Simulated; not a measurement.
# Ge4Pb2CdS9, a composed functional: a self-consistent calculation at fixed positions

Program: an electronic-structure code (development build), plane waves with its own PAW datasets. The cell is a known structure type with other elements put in, at an estimated volume. It was generated, and needn't be a real material.

## Input

Lengths are in Å, energies in eV and positions fractional. Keys for the starting density, mixing and convergence are left out.

```yaml
crystal:
  lattice:
    - [0.0, 3.82877, 0.0]
    - [6.279145, -1.914385, 0.0]
    - [2.479088, 0.0, -14.248589]
  atoms:
    - { symbol: Ge, position: [0.74841, 0.49682, 0.87418] }
    - { symbol: Ge, position: [0.25159, 0.50318, 0.12582] }
    - { symbol: Ge, position: [0.34673, 0.69346, 0.56472] }
    - { symbol: Ge, position: [0.65327, 0.30654, 0.43528] }
    - { symbol: Pb, position: [0.04613, 0.09226, 0.68288] }
    - { symbol: Pb, position: [0.95387, 0.90774, 0.31712] }
    - { symbol: Cd, position: [0.0, 0.0, 0.0] }
    - { symbol: S, position: [0.6358, 0.2716, 0.0361] }
    - { symbol: S, position: [0.3642, 0.7284, 0.9639] }
    - { symbol: S, position: [0.1138, 0.2276, 0.844] }
    - { symbol: S, position: [0.8862, 0.7724, 0.156] }
    - { symbol: S, position: [0.0, 0.0, 0.5] }
    - { symbol: S, position: [0.7064, 0.4128, 0.6146] }
    - { symbol: S, position: [0.2936, 0.5872, 0.3854] }
    - { symbol: S, position: [0.4085, 0.817, 0.7266] }
    - { symbol: S, position: [0.5915, 0.183, 0.2734] }
kpoints:
  mp_grid: { grid: [5, 3, 2], shift: [0.0, 0.0, 0.0] }
magnetization:
  spin_polarized: false
scf:
  occupations: { method: fermi_dirac }
  lower_state_search: "off"
hamiltonian:
  pseudopotentials: { kind: paw }
  xc:
    exchange: { pbe: { weight: 1.0, kappa: 1.263, mu: 0.1425 } }
    correlation: lyp
basis:
  ecutwfc: 420
```

## Result

- Free energy: -56751.9058 eV per cell, -3546.9941 eV per atom (its zero depends on the PAW datasets)
- Energy extrapolated to zero smearing: -56751.7855 eV per cell
- Valence electrons: 158
- k-points at the start of the run: 16
- Spin: not polarised

Electrons near each atom are the smooth valence density's integral over a sphere (radii in Å: Ge 1.40, Pb 1.40, Cd 1.40, S 1.32). The spheres may overlap, only waves up to 11 Å⁻¹ are summed, and the values aren't ionic charges.

| Atom | Electrons |
|---|---|
| Ge 1 | 12.55 |
| Ge 2 | 12.55 |
| Ge 3 | 12.60 |
| Ge 4 | 12.60 |
| Pb 5 | 12.06 |
| Pb 6 | 12.06 |
| Cd 7 | 18.87 |
| S 8 | 5.25 |
| S 9 | 5.25 |
| S 10 | 5.32 |
| S 11 | 5.32 |
| S 12 | 5.25 |
| S 13 | 5.26 |
| S 14 | 5.26 |
| S 15 | 5.28 |
| S 16 | 5.28 |

Long-wave Fourier components of the smooth valence density, as its integral over the cell times exp(-iG·r), in electrons:

| h k l | d, Å | Re | Im |
|---|---|---|---|
| 0 0 1 | 14.249 | 4.22 | 0.00 |
| 0 0 2 | 7.124 | 21.5 | 0.00 |
| 0 1 0 | 6.186 | 4.37 | 0.00 |
| 0 1 1 | 6.067 | 3.75 | 0.00 |
| 0 1 -1 | 5.349 | -2.07 | 0.00 |
| 0 1 2 | 5.126 | 7.87 | 0.00 |
| 0 0 3 | 4.750 | 14.3 | 0.00 |
| 0 1 -2 | 4.319 | -10.9 | 0.00 |
| 0 1 3 | 4.124 | 25.8 | 0.00 |
| 1 0 0 | 3.658 | 16.1 | 0.00 |
| 1 -1 0 | 3.658 | 16.1 | 0.00 |
| 1 0 1 | 3.587 | 16.8 | 0.00 |
| 1 -1 -1 | 3.587 | 16.8 | 0.00 |
| 0 0 4 | 3.562 | -7.37 | 0.00 |

This state isn't known to be the ground state.
